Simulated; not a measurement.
# Pd4Si4Ti4, r2SCAN +U: a self-consistent calculation at fixed positions

Program: an electronic-structure code (development build), plane waves with its own PAW datasets. The cell is a known structure type with other elements put in, at an estimated volume. It was generated, and needn't be a real material.

## Input

Lengths are in Å, energies in eV and positions fractional. Keys for the starting density, mixing and convergence are left out.

```yaml
crystal:
  lattice:
    - [6.417828, 0.0, 0.0]
    - [0.0, 7.324804, 0.0]
    - [0.0, 0.0, 3.830614]
  atoms:
    - { symbol: Pd, position: [0.142, 0.5609, 0.25] }
    - { symbol: Pd, position: [0.858, 0.4391, 0.75] }
    - { symbol: Pd, position: [0.642, 0.9391, 0.25] }
    - { symbol: Pd, position: [0.358, 0.0609, 0.75] }
    - { symbol: Si, position: [0.7651, 0.6229, 0.25] }
    - { symbol: Si, position: [0.2349, 0.3771, 0.75] }
    - { symbol: Si, position: [0.2651, 0.8771, 0.25] }
    - { symbol: Si, position: [0.7349, 0.1229, 0.75] }
    - { symbol: Ti, position: [0.0212, 0.1803, 0.25] }
    - { symbol: Ti, position: [0.9788, 0.8197, 0.75] }
    - { symbol: Ti, position: [0.5212, 0.3197, 0.25] }
    - { symbol: Ti, position: [0.4788, 0.6803, 0.75] }
kpoints:
  mp_grid: { grid: [3, 3, 5], shift: [0.0, 0.0, 0.0] }
magnetization:
  spin_polarized: false
scf:
  occupations: { method: fermi_dirac, width: 0.0397 }
  lower_state_search: "off"
hamiltonian:
  pseudopotentials: { kind: paw }
  xc: r2scan
  hubbard:
    projectors: all-electron-ortho-atomic
    sites:
      - { species: Pd, l: d, u_eff: 2.14 }
      - { species: Ti, l: d, u_eff: 6.36 }
basis:
  ecutwfc: 500
```

## Result

- Free energy: -40501.2502 eV per cell, -3375.1042 eV per atom (its zero depends on the PAW datasets)
- Energy extrapolated to zero smearing: -40501.2405 eV per cell
- Valence electrons: 136
- k-points at the start of the run: 12
- Spin: not polarised

Electrons near each atom are the smooth valence density's integral over a sphere (radii in Å: Pd 1.40, Si 1.40, Ti 1.40). The spheres may overlap, only waves up to 11 Å⁻¹ are summed, and the values aren't ionic charges.

| Atom | Electrons |
|---|---|
| Pd 1 | 17.81 |
| Pd 2 | 17.81 |
| Pd 3 | 17.81 |
| Pd 4 | 17.81 |
| Si 5 | 3.86 |
| Si 6 | 3.86 |
| Si 7 | 3.86 |
| Si 8 | 3.86 |
| Ti 9 | 10.71 |
| Ti 10 | 10.71 |
| Ti 11 | 10.71 |
| Ti 12 | 10.71 |

Eigenvalues of the Hubbard occupation matrices (for one spin):

- Pd 1 4d: 0.92 0.92 0.94 0.95 0.95
- Pd 2 4d: 0.92 0.92 0.94 0.95 0.95
- Pd 3 4d: 0.92 0.92 0.94 0.95 0.95
- Pd 4 4d: 0.92 0.92 0.94 0.95 0.95
- Ti 9 3d: 0.07 0.11 0.16 0.20 0.76
- Ti 10 3d: 0.07 0.11 0.16 0.20 0.76
- Ti 11 3d: 0.07 0.11 0.16 0.20 0.76
- Ti 12 3d: 0.07 0.11 0.16 0.20 0.76

Long-wave Fourier components of the smooth valence density, as its integral over the cell times exp(-iG·r), in electrons:

| h k l | d, Å | Re | Im |
|---|---|---|---|
| 1 1 0 | 4.827 | -19.7 | 0.00 |
| 1 -1 0 | 4.827 | -19.7 | 0.00 |
| 0 2 0 | 3.662 | 17.5 | 0.00 |
| 0 1 1 | 3.394 | -5.10 | 0.00 |
| 0 1 -1 | 3.394 | 5.10 | 0.00 |
| 2 0 0 | 3.209 | 13.8 | 0.00 |
| 1 2 0 | 3.181 | -24.2 | 0.00 |
| 1 -2 0 | 3.181 | 24.2 | 0.00 |
| 1 1 1 | 3.001 | 29.2 | 0.00 |
| 1 1 -1 | 3.001 | -29.2 | 0.00 |
| 1 -1 1 | 3.001 | 29.2 | 0.00 |
| 1 -1 -1 | 3.001 | -29.2 | 0.00 |
| 2 1 0 | 2.939 | 9.41 | 0.00 |
| 2 -1 0 | 2.939 | -9.41 | 0.00 |

This state isn't known to be the ground state.
